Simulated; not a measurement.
# Sr3SeO8Pb2, RPBE: a self-consistent calculation at fixed positions

Program: an electronic-structure code (development build), plane waves with its own PAW datasets. The cell is a crystal's, with a point defect. It was generated, and needn't be a real material.

## Input

Lengths are in Å, energies in eV and positions fractional. Keys for the starting density, mixing and convergence are left out.

```yaml
crystal:
  lattice:
    - [5.979248, 0.070894, 0.041813]
    - [0.115872, 10.04566, -0.035927]
    - [0.023763, -0.012492, 3.368485]
  atoms:
    - { symbol: Sr, position: [0.051284, 0.323914, 0.469397] }
    - { symbol: Sr, position: [0.921692, 0.683179, 0.498667] }
    - { symbol: Se, position: [0.584676, 0.176556, 0.485012] }
    - { symbol: Sr, position: [0.427837, 0.804521, 0.52181] }
    - { symbol: O, position: [0.360832, 0.312907, 0.018867] }
    - { symbol: O, position: [0.638667, 0.690618, 0.988737] }
    - { symbol: O, position: [0.856771, 0.190505, 0.051281] }
    - { symbol: O, position: [0.136151, 0.815418, 0.998841] }
    - { symbol: O, position: [0.232992, 0.044349, 0.479599] }
    - { symbol: O, position: [0.781523, 0.956672, 0.519947] }
    - { symbol: O, position: [0.724099, 0.457795, 0.498447] }
    - { symbol: O, position: [0.283112, 0.574181, 0.509402] }
    - { symbol: Pb, position: [0.016838, 0.005968, 0.019063] }
    - { symbol: Pb, position: [0.507215, 0.500473, 0.025012] }
kpoints:
  mp_grid: { grid: [3, 2, 5], shift: [0.0, 0.0, 0.0] }
magnetization:
  spin_polarized: false
scf:
  occupations: { method: fermi_dirac }
  lower_state_search: "off"
hamiltonian:
  pseudopotentials: { kind: paw }
  xc: rpbe
basis:
  ecutwfc: 420
```

## Result

- Free energy: -44523.2030 eV per cell, -3180.2288 eV per atom (its zero depends on the PAW datasets)
- Energy extrapolated to zero smearing: -44523.1412 eV per cell
- Valence electrons: 122
- k-points at the start of the run: 16
- Spin: not polarised

Electrons near each atom are the smooth valence density's integral over a sphere (radii in Å: Sr 1.40, Se 1.40, O 0.95, Pb 1.40). The spheres may overlap, only waves up to 11 Å⁻¹ are summed, and the values aren't ionic charges.

| Atom | Electrons |
|---|---|
| Sr 1 | 8.25 |
| Sr 2 | 8.27 |
| Se 3 | 14.53 |
| Sr 4 | 8.29 |
| O 5 | 5.60 |
| O 6 | 5.78 |
| O 7 | 5.67 |
| O 8 | 5.76 |
| O 9 | 5.64 |
| O 10 | 5.58 |
| O 11 | 5.71 |
| O 12 | 5.67 |
| Pb 13 | 12.39 |
| Pb 14 | 12.31 |

Long-wave Fourier components of the smooth valence density, as its integral over the cell times exp(-iG·r), in electrons:

| h k l | d, Å | Re | Im |
|---|---|---|---|
| 0 1 0 | 10.043 | 2.57 | -4.25 |
| 1 0 0 | 5.978 | -5.48 | 4.34 |
| 1 1 0 | 5.190 | 22.3 | 3.01 |
| 1 -1 0 | 5.085 | 12.4 | -4.10 |
| 0 2 0 | 5.022 | 0.04 | -7.94 |
| 1 2 0 | 3.890 | 13.0 | 3.85 |
| 1 -2 0 | 3.801 | -5.70 | -8.07 |
| 0 0 1 | 3.368 | -11.3 | -5.17 |
| 0 3 0 | 3.348 | -3.23 | -0.83 |
| 0 1 -1 | 3.201 | 2.76 | 4.43 |
| 0 1 1 | 3.186 | -7.50 | 4.05 |
| 2 0 0 | 2.989 | 8.67 | -5.95 |
| 1 0 1 | 2.952 | 5.02 | -5.59 |
| 1 3 0 | 2.951 | 26.2 | -6.74 |

This state isn't known to be the ground state.
